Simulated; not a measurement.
# Cl4Lu4O16Bi8, r2SCAN: a self-consistent calculation at fixed positions

Program: an electronic-structure code (development build), plane waves with its own PAW datasets. The cell is strained, with displaced atoms. It was generated, and needn't be a real material.

## Input

Lengths are in Å, energies in eV and positions fractional. Keys for the starting density, mixing and convergence are left out.

```yaml
crystal:
  lattice:
    - [7.704964, 3.919526, -0.034109]
    - [0.046677, 7.745698, 0.076788]
    - [3.75684, 0.112273, 8.882562]
  atoms:
    - { symbol: Cl, position: [0.208663, 0.395159, 0.512298] }
    - { symbol: Cl, position: [0.251284, 0.863224, 0.483698] }
    - { symbol: Cl, position: [0.718087, 0.159538, 0.502986] }
    - { symbol: Cl, position: [0.742385, 0.630232, 0.508632] }
    - { symbol: Lu, position: [0.00814, 0.96868, 0.008183] }
    - { symbol: Lu, position: [0.967203, 0.510978, 0.018955] }
    - { symbol: Lu, position: [0.525823, 0.248334, 0.981114] }
    - { symbol: Lu, position: [0.524081, 0.734285, 0.969517] }
    - { symbol: O, position: [0.359954, 0.304025, 0.841164] }
    - { symbol: O, position: [0.299758, 0.824528, 0.849856] }
    - { symbol: O, position: [0.813658, 0.124465, 0.84161] }
    - { symbol: O, position: [0.820192, 0.591461, 0.833117] }
    - { symbol: O, position: [0.057495, 0.211109, 0.868147] }
    - { symbol: O, position: [0.070624, 0.71814, 0.85107] }
    - { symbol: O, position: [0.574825, 0.460335, 0.857368] }
    - { symbol: O, position: [0.51875, 0.992156, 0.848188] }
    - { symbol: O, position: [0.183753, 0.434359, 0.171402] }
    - { symbol: O, position: [0.181693, 0.87058, 0.135239] }
    - { symbol: O, position: [0.68875, 0.165531, 0.133646] }
    - { symbol: O, position: [0.68164, 0.660248, 0.142065] }
    - { symbol: O, position: [0.407921, 0.080716, 0.12487] }
    - { symbol: O, position: [0.434312, 0.499191, 0.133388] }
    - { symbol: O, position: [0.926518, 0.275549, 0.166893] }
    - { symbol: O, position: [0.950646, 0.758732, 0.162847] }
    - { symbol: Bi, position: [0.380206, 0.02674, 0.744564] }
    - { symbol: Bi, position: [0.37221, 0.572023, 0.719745] }
    - { symbol: Bi, position: [0.87648, 0.333347, 0.71036] }
    - { symbol: Bi, position: [0.896568, 0.789081, 0.742984] }
    - { symbol: Bi, position: [0.136344, 0.162861, 0.277498] }
    - { symbol: Bi, position: [0.113653, 0.688261, 0.25909] }
    - { symbol: Bi, position: [0.583999, 0.444433, 0.309247] }
    - { symbol: Bi, position: [0.595783, 0.971399, 0.276945] }
kpoints:
  mp_grid: { grid: [3, 3, 2], shift: [0.5, 0.0, 0.5] }
magnetization:
  spin_polarized: false
scf:
  occupations: { method: fermi_dirac, width: 0.147 }
  lower_state_search: "off"
hamiltonian:
  pseudopotentials: { kind: paw }
  xc: r2scan
basis:
  ecutwfc: 500
```

## Result

- Free energy: -171710.8380 eV per cell, -5365.9637 eV per atom (its zero depends on the PAW datasets)
- Energy extrapolated to zero smearing: -171710.8203 eV per cell
- Valence electrons: 344
- k-points at the start of the run: 9
- Spin: not polarised

Electrons near each atom are the smooth valence density's integral over a sphere (radii in Å: Cl 1.28, Lu 1.40, O 0.95, Bi 1.40). The spheres may overlap, only waves up to 11 Å⁻¹ are summed, and the values aren't ionic charges.

| Atom | Electrons |
|---|---|
| Cl 1 | 6.20 |
| Cl 2 | 6.21 |
| Cl 3 | 6.20 |
| Cl 4 | 6.20 |
| Lu 5 | 23.08 |
| Lu 6 | 22.91 |
| Lu 7 | 23.34 |
| Lu 8 | 22.96 |
| O 9 | 5.68 |
| O 10 | 5.88 |
| O 11 | 5.73 |
| O 12 | 5.89 |
| O 13 | 5.65 |
| O 14 | 5.85 |
| O 15 | 5.79 |
| O 16 | 5.99 |
| O 17 | 5.81 |
| O 18 | 5.83 |
| O 19 | 5.69 |
| O 20 | 5.70 |
| O 21 | 5.72 |
| O 22 | 5.71 |
| O 23 | 5.64 |
| O 24 | 5.93 |
| Bi 25 | 13.50 |
| Bi 26 | 12.76 |
| Bi 27 | 12.75 |
| Bi 28 | 12.94 |
| Bi 29 | 12.67 |
| Bi 30 | 13.74 |
| Bi 31 | 12.46 |
| Bi 32 | 12.52 |

Long-wave Fourier components of the smooth valence density, as its integral over the cell times exp(-iG·r), in electrons:

| h k l | d, Å | Re | Im |
|---|---|---|---|
| 0 0 1 | 8.916 | 106 | 5.17 |
| 1 0 0 | 7.103 | -2.68 | 3.14 |
| 1 0 1 | 7.005 | -4.02 | -3.65 |
| 1 1 0 | 6.809 | 6.36 | 2.03 |
| 0 1 0 | 6.790 | -6.39 | 6.11 |
| 1 1 1 | 6.024 | 11.6 | 4.87 |
| 0 1 -1 | 5.888 | 8.72 | 7.01 |
| 0 1 1 | 5.019 | -1.18 | 5.40 |
| 1 1 -1 | 4.955 | -8.16 | 4.26 |
| 1 0 -1 | 4.745 | 5.53 | 16.2 |
| 1 0 2 | 4.658 | -3.98 | -11.5 |
| 0 0 2 | 4.458 | -4.18 | 9.50 |
| 2 1 1 | 4.262 | 3.12 | -2.47 |
| 1 -1 1 | 4.204 | 1.71 | -20.5 |

This state isn't known to be the ground state.
